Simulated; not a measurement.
# C6Sc2Al6B, r2SCAN: a self-consistent calculation at fixed positions

Program: an electronic-structure code (development build), plane waves with its own PAW datasets. The cell is a crystal's, with a point defect. It was generated, and needn't be a real material.

## Input

Lengths are in Å, energies in eV and positions fractional. Keys for the starting density, mixing and convergence are left out.

```yaml
crystal:
  lattice:
    - [3.477077, -0.000857, -0.01798]
    - [-1.739281, 3.007044, 0.020408]
    - [-0.089908, 0.065925, 17.340146]
  atoms:
    - { symbol: C, position: [0.289401, 0.634914, 0.266493] }
    - { symbol: C, position: [0.735779, 0.377037, 0.7375] }
    - { symbol: C, position: [0.342229, 0.620726, 0.589655] }
    - { symbol: C, position: [0.555958, 0.223934, 0.100059] }
    - { symbol: C, position: [0.316284, 0.58341, 0.895634] }
    - { symbol: C, position: [0.641075, 0.333884, 0.40028] }
    - { symbol: Sc, position: [0.025481, 0.035038, 0.009042] }
    - { symbol: Sc, position: [0.984959, 0.884289, 0.489175] }
    - { symbol: Al, position: [0.317046, 0.57803, 0.133142] }
    - { symbol: Al, position: [0.620852, 0.343418, 0.634921] }
    - { symbol: Al, position: [0.298304, 0.706293, 0.374996] }
    - { symbol: Al, position: [0.730687, 0.356841, 0.860301] }
    - { symbol: Al, position: [0.303539, 0.661239, 0.759997] }
    - { symbol: Al, position: [0.714083, 0.343768, 0.242028] }
    - { symbol: B, position: [0.063769, 0.042335, 0.20243] }
kpoints:
  mp_grid: { grid: [6, 6, 1], shift: [0.5, 0.5, 0.0] }
magnetization:
  spin_polarized: false
scf:
  occupations: { method: gaussian, width: 0.1191 }
  lower_state_search: "off"
hamiltonian:
  pseudopotentials: { kind: paw }
  xc: r2scan
basis:
  ecutwfc: 500
```

## Result

- Free energy: -9184.6070 eV per cell, -612.3071 eV per atom (its zero depends on the PAW datasets)
- Energy extrapolated to zero smearing: -9184.5880 eV per cell
- Valence electrons: 67
- k-points at the start of the run: 18
- Spin: not polarised

Electrons near each atom are the smooth valence density's integral over a sphere (radii in Å: C 1.06, Sc 1.40, Al 1.40, B 1.15). The spheres may overlap, only waves up to 11 Å⁻¹ are summed, and the values aren't ionic charges.

| Atom | Electrons |
|---|---|
| C 1 | 4.00 |
| C 2 | 4.16 |
| C 3 | 3.72 |
| C 4 | 3.84 |
| C 5 | 3.79 |
| C 6 | 3.87 |
| Sc 7 | 9.51 |
| Sc 8 | 9.58 |
| Al 9 | 3.06 |
| Al 10 | 2.96 |
| Al 11 | 3.05 |
| Al 12 | 2.80 |
| Al 13 | 2.86 |
| Al 14 | 3.31 |
| B 15 | 3.01 |

Long-wave Fourier components of the smooth valence density, as its integral over the cell times exp(-iG·r), in electrons:

| h k l | d, Å | Re | Im |
|---|---|---|---|
| 0 0 1 | 17.339 | 0.06 | -4.02 |
| 0 0 2 | 8.669 | 9.38 | -0.85 |
| 0 0 3 | 5.780 | -1.87 | -2.34 |
| 0 0 4 | 4.335 | 9.74 | 1.23 |
| 0 0 5 | 3.468 | -0.06 | -3.83 |
| 1 -1 0 | 3.010 | 5.43 | -3.06 |
| 1 0 0 | 3.009 | 5.72 | -2.43 |
| 0 1 0 | 3.007 | 2.09 | 0.66 |
| 1 -1 -1 | 2.973 | 3.27 | 5.69 |
| 1 0 -1 | 2.968 | 2.02 | -1.78 |
| 0 1 1 | 2.966 | 2.44 | -10.5 |
| 1 0 1 | 2.962 | -1.30 | -3.34 |
| 1 -1 1 | 2.960 | 0.47 | 2.87 |
| 0 1 -1 | 2.959 | 3.71 | -2.60 |

This state isn't known to be the ground state.
